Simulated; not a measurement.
# Cr4H4Ru, RPBE: a self-consistent calculation at fixed positions

Program: an electronic-structure code (development build), plane waves with its own PAW datasets. The cell is a known structure type with other elements put in, at an estimated volume. It was generated, and needn't be a real material.

## Input

Lengths are in Å, energies in eV and positions fractional. Keys for the starting density, mixing and convergence are left out.

```yaml
crystal:
  lattice:
    - [0.0, 0.0, 4.139461]
    - [3.189388, -3.189388, 2.06973]
    - [3.189388, 3.189388, -2.06973]
  atoms:
    - { symbol: Cr, position: [0.211, 0.184, 0.606] }
    - { symbol: Cr, position: [0.395, 0.394, 0.184] }
    - { symbol: Cr, position: [0.789, 0.816, 0.394] }
    - { symbol: Cr, position: [0.605, 0.606, 0.816] }
    - { symbol: H, position: [0.292, 0.774, 0.358] }
    - { symbol: H, position: [0.066, 0.642, 0.774] }
    - { symbol: H, position: [0.708, 0.226, 0.642] }
    - { symbol: H, position: [0.934, 0.358, 0.226] }
    - { symbol: Ru, position: [0.0, 0.0, 0.0] }
kpoints:
  mp_grid: { grid: [5, 4, 4], shift: [0.0, 0.0, 0.0] }
magnetization:
  spin_polarized: false
scf:
  occupations: { method: fermi_dirac }
  lower_state_search: "off"
hamiltonian:
  pseudopotentials: { kind: paw }
  xc: rpbe
basis:
  ecutwfc: 420
```

## Result

- Free energy: -19476.3753 eV per cell, -2164.0417 eV per atom (its zero depends on the PAW datasets)
- Energy extrapolated to zero smearing: -19476.2225 eV per cell
- Valence electrons: 76
- k-points at the start of the run: 42
- Spin: not polarised

Electrons near each atom are the smooth valence density's integral over a sphere (radii in Å: Cr 1.40, H 0.66, Ru 1.40). The spheres may overlap, only waves up to 11 Å⁻¹ are summed, and the values aren't ionic charges.

| Atom | Electrons |
|---|---|
| Cr 1 | 13.29 |
| Cr 2 | 13.29 |
| Cr 3 | 13.29 |
| Cr 4 | 13.29 |
| H 5 | 0.67 |
| H 6 | 0.67 |
| H 7 | 0.67 |
| H 8 | 0.67 |
| Ru 9 | 15.19 |

Long-wave Fourier components of the smooth valence density, as its integral over the cell times exp(-iG·r), in electrons:

| h k l | d, Å | Re | Im |
|---|---|---|---|
| 0 0 1 | 4.511 | 3.07 | 0.00 |
| 0 1 0 | 4.511 | 3.07 | 0.00 |
| 1 0 0 | 3.472 | 0.54 | 0.00 |
| 1 0 -1 | 3.472 | 0.54 | 0.00 |
| 1 1 0 | 3.472 | 0.54 | 0.00 |
| 1 1 -1 | 3.472 | 0.54 | 0.00 |
| 0 1 1 | 3.189 | -2.39 | 0.00 |
| 0 1 -1 | 3.189 | -2.39 | 0.00 |
| 1 0 1 | 2.349 | -0.02 | 0.00 |
| 1 -1 0 | 2.349 | 36.0 | 0.00 |
| 1 0 -2 | 2.349 | 36.0 | 0.00 |
| 1 1 1 | 2.349 | 36.0 | 0.00 |
| 1 1 -2 | 2.349 | -0.02 | 0.00 |
| 1 2 0 | 2.349 | -0.02 | 0.00 |

This state isn't known to be the ground state.
